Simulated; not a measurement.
# PGeH4I, PBE0: a self-consistent calculation at fixed positions

Program: an electronic-structure code (development build), plane waves with its own PAW datasets. The system is an isolated atom, molecule or cluster in a periodic box.

## Input

Lengths are in Å, energies in eV and positions fractional. Keys for the starting density, mixing and convergence are left out.

```yaml
crystal:
  lattice:
    - [11.051986, 0.0, 0.0]
    - [0.0, 11.427452, 0.0]
    - [0.0, 0.0, 10.689771]
  atoms:
    - { symbol: P, position: [0.445086676, 0.560326128, 0.644339242] }
    - { symbol: Ge, position: [0.570847417, 0.459657239, 0.513003099] }
    - { symbol: H, position: [0.344004423, 0.522501257, 0.587120409] }
    - { symbol: H, position: [0.464590617, 0.667298336, 0.597570303] }
    - { symbol: H, position: [0.646547439, 0.368684504, 0.593664726] }
    - { symbol: H, position: [0.655995577, 0.539650185, 0.450352039] }
    - { symbol: I, position: [0.445669497, 0.332701664, 0.355660758] }
kpoints:
  mp_grid: { grid: [1, 1, 1], shift: [0, 0, 0] }
magnetization:
  spin_polarized: false
scf:
  occupations: { method: fermi_dirac }
hamiltonian:
  pseudopotentials: { kind: paw }
  xc: pbe0
basis:
  ecutwfc: 420
```

## Result

- Free energy: -12632.3274 eV per cell, -1804.6182 eV per atom (its zero depends on the PAW datasets)
- Valence electrons: 40
- k-points at the start of the run: 1
- Spin: not polarised

Electrons near each atom are the smooth valence density's integral over a sphere (radii in Å: P 1.39, Ge 1.40, H 0.66, I 1.40). The spheres may overlap, only waves up to 11 Å⁻¹ are summed, and the values aren't ionic charges.

| Atom | Electrons |
|---|---|
| P 1 | 5.08 |
| Ge 2 | 13.31 |
| H 3 | 0.79 |
| H 4 | 0.80 |
| H 5 | 0.66 |
| H 6 | 0.72 |
| I 7 | 15.09 |

Long-wave Fourier components of the smooth valence density, as its integral over the cell times exp(-iG·r), in electrons:

| h k l | d, Å | Re | Im |
|---|---|---|---|
| 0 1 0 | 11.428 | -28.5 | -15.4 |
| 1 0 0 | 11.052 | -34.5 | -0.68 |
| 0 0 1 | 10.690 | -29.5 | -6.82 |
| 1 1 0 | 7.944 | 22.4 | 11.9 |
| 1 -1 0 | 7.944 | 26.3 | -15.5 |
| 0 1 1 | 7.807 | 10.5 | 11.4 |
| 0 1 -1 | 7.807 | 33.9 | 9.14 |
| 1 0 1 | 7.684 | 22.2 | 4.50 |
| 1 0 -1 | 7.684 | 28.3 | -8.46 |
| 1 1 1 | 6.376 | -6.64 | -2.65 |
| 1 1 -1 | 6.376 | -30.1 | -8.90 |
| 1 -1 1 | 6.376 | -29.1 | 6.73 |
| 1 -1 -1 | 6.376 | -9.77 | 18.1 |
| 0 2 0 | 5.714 | 7.34 | 15.3 |

This state isn't known to be the ground state.
